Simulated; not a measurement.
# Sc3N3, r2SCAN: a self-consistent calculation at fixed positions

Program: an electronic-structure code (development build), plane waves with its own PAW datasets. The cell is a slab in vacuum. It was generated, and needn't be a real material.

## Input

Lengths are in Å, energies in eV and positions fractional. Keys for the starting density, mixing and convergence are left out.

```yaml
crystal:
  lattice:
    - [3.190012, 0.0, 0.0]
    - [-0.095253, 3.166672, 0.0]
    - [0.0, 0.0, 16.259219]
  atoms:
    - { symbol: Sc, position: [0.768709, 0.252463, 0.067348] }
    - { symbol: Sc, position: [0.261219, 0.717275, 0.20643] }
    - { symbol: Sc, position: [0.746843, 0.187713, 0.341774] }
    - { symbol: "N", position: [0.249856, 0.730247, 0.067695] }
    - { symbol: "N", position: [0.749154, 0.201239, 0.205872] }
    - { symbol: "N", position: [0.245463, 0.658216, 0.340751] }
kpoints:
  mp_grid: { grid: [6, 6, 1], shift: [0.0, 0.0, 0.0] }
magnetization:
  spin_polarized: false
scf:
  occupations: { method: fermi_dirac }
  lower_state_search: "off"
hamiltonian:
  pseudopotentials: { kind: paw }
  xc: r2scan
basis:
  ecutwfc: 500
```

## Result

- Free energy: -7587.4448 eV per cell, -1264.5741 eV per atom (its zero depends on the PAW datasets)
- Energy extrapolated to zero smearing: -7587.4443 eV per cell
- Valence electrons: 48
- k-points at the start of the run: 20
- Spin: not polarised

Electrons near each atom are the smooth valence density's integral over a sphere (radii in Å: Sc 1.40, N 1.02). The spheres may overlap, only waves up to 11 Å⁻¹ are summed, and the values aren't ionic charges.

| Atom | Electrons |
|---|---|
| Sc 1 | 9.77 |
| Sc 2 | 9.98 |
| Sc 3 | 9.81 |
| N 4 | 4.88 |
| N 5 | 4.97 |
| N 6 | 4.90 |

Long-wave Fourier components of the smooth valence density, as its integral over the cell times exp(-iG·r), in electrons:

| h k l | d, Å | Re | Im |
|---|---|---|---|
| 0 0 1 | 16.259 | 10.0 | -34.7 |
| 0 0 2 | 8.130 | -8.94 | -5.37 |
| 0 0 3 | 5.420 | 7.46 | -5.83 |
| 0 0 4 | 4.065 | -4.10 | -10.4 |
| 0 0 5 | 3.252 | 1.92 | -0.88 |
| 1 0 0 | 3.189 | 0.27 | 2.61 |
| 0 1 0 | 3.167 | -0.38 | -2.74 |
| 1 0 1 | 3.129 | 1.33 | 0.38 |
| 1 0 -1 | 3.129 | -0.16 | 0.05 |
| 0 1 1 | 3.108 | -1.62 | -0.12 |
| 0 1 -1 | 3.108 | 0.03 | -0.28 |
| 1 0 2 | 2.968 | -0.91 | 2.56 |
| 1 0 -2 | 2.968 | 2.70 | 3.23 |
| 0 1 2 | 2.951 | 1.50 | -2.04 |

This state isn't known to be the ground state.
